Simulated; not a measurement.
# FeO3Ba, PBE +U: a self-consistent calculation at fixed positions

Program: an electronic-structure code (development build), plane waves with its own PAW datasets. The cell is strained, with displaced atoms. It was generated, and needn't be a real material.

## Input

Lengths are in Å, energies in eV and positions fractional. Keys for the starting density, mixing and convergence are left out.

```yaml
crystal:
  lattice:
    - [3.983336, 0.003428, 0.036636]
    - [0.003428, 3.905963, 0.043681]
    - [0.036636, 0.043681, 4.006989]
  atoms:
    - { symbol: Fe, position: [0.476826, 0.511804, 0.516847] }
    - { symbol: O, position: [0.500782, 0.494324, 0.993166] }
    - { symbol: O, position: [0.000762, 0.494458, 0.4998] }
    - { symbol: O, position: [0.508948, 0.993862, 0.506717] }
    - { symbol: Ba, position: [0.005774, 0.00331, 0.026343] }
kpoints:
  mp_grid: { grid: [5, 5, 5], shift: [0.5, 0.5, 0.5] }
magnetization:
  spin_polarized: true
scf:
  occupations: { method: gaussian, width: 0.1214 }
hamiltonian:
  pseudopotentials: { kind: paw }
  xc: pbe
  hubbard:
    projectors: all-electron-ortho-atomic
    sites: [{ species: Fe, l: d, u_eff: 3.53 }]
basis:
  ecutwfc: 420
```

## Result

- Free energy: -12132.2137 eV per cell, -2426.4427 eV per atom (its zero depends on the PAW datasets)
- Energy extrapolated to zero smearing: -12132.2078 eV per cell
- Valence electrons: 44
- k-points at the start of the run: 63
- Spin: collinear
- Total spin moment of the cell: about 4.0 μB

Electrons near each atom are the smooth valence density's integral over a sphere (radii in Å: Fe 1.40, O 0.95, Ba 1.40). The spheres may overlap, only waves up to 11 Å⁻¹ are summed, and the values aren't ionic charges. The spin moments are the program's own, from other spheres that don't overlap.

| Atom | Electrons | Spin moment, μB |
|---|---|---|
| Fe 1 | 16.14 | 3.35 |
| O 2 | 5.64 | 0.07 |
| O 3 | 5.65 | 0.08 |
| O 4 | 5.66 | 0.09 |
| Ba 5 | 7.46 | 0.01 |

Eigenvalues of the Hubbard occupation matrices (spin up; spin down):

- Fe 1 3d: 0.88 0.89 1.00 1.00 1.00; 0.19 0.20 0.20 0.29 0.29

Long-wave Fourier components of the smooth valence density, as the integral over the cell of the density times exp(-iG·r), in electrons:

| h k l | d, Å | Re | Im |
|---|---|---|---|
| 0 0 1 | 4.006 | -12.5 | 0.92 |
| 1 0 0 | 3.983 | -12.4 | -1.76 |
| 0 1 0 | 3.905 | -12.5 | 0.67 |
| 1 0 1 | 2.851 | 9.47 | -0.77 |
| 0 1 1 | 2.828 | 9.28 | -2.69 |
| 1 0 -1 | 2.799 | 9.03 | 3.25 |
| 1 1 0 | 2.791 | 9.33 | 0.68 |
| 1 -1 0 | 2.787 | 9.11 | 2.71 |
| 0 1 -1 | 2.766 | 9.25 | 0.59 |
| 1 1 1 | 2.321 | 3.20 | 0.10 |
| 1 -1 -1 | 2.291 | 3.55 | -3.41 |
| 1 -1 1 | 2.284 | 3.07 | -2.00 |
| 1 1 -1 | 2.260 | 3.09 | -1.33 |
| 0 0 2 | 2.003 | 18.0 | -2.03 |

This state isn't known to be the ground state.
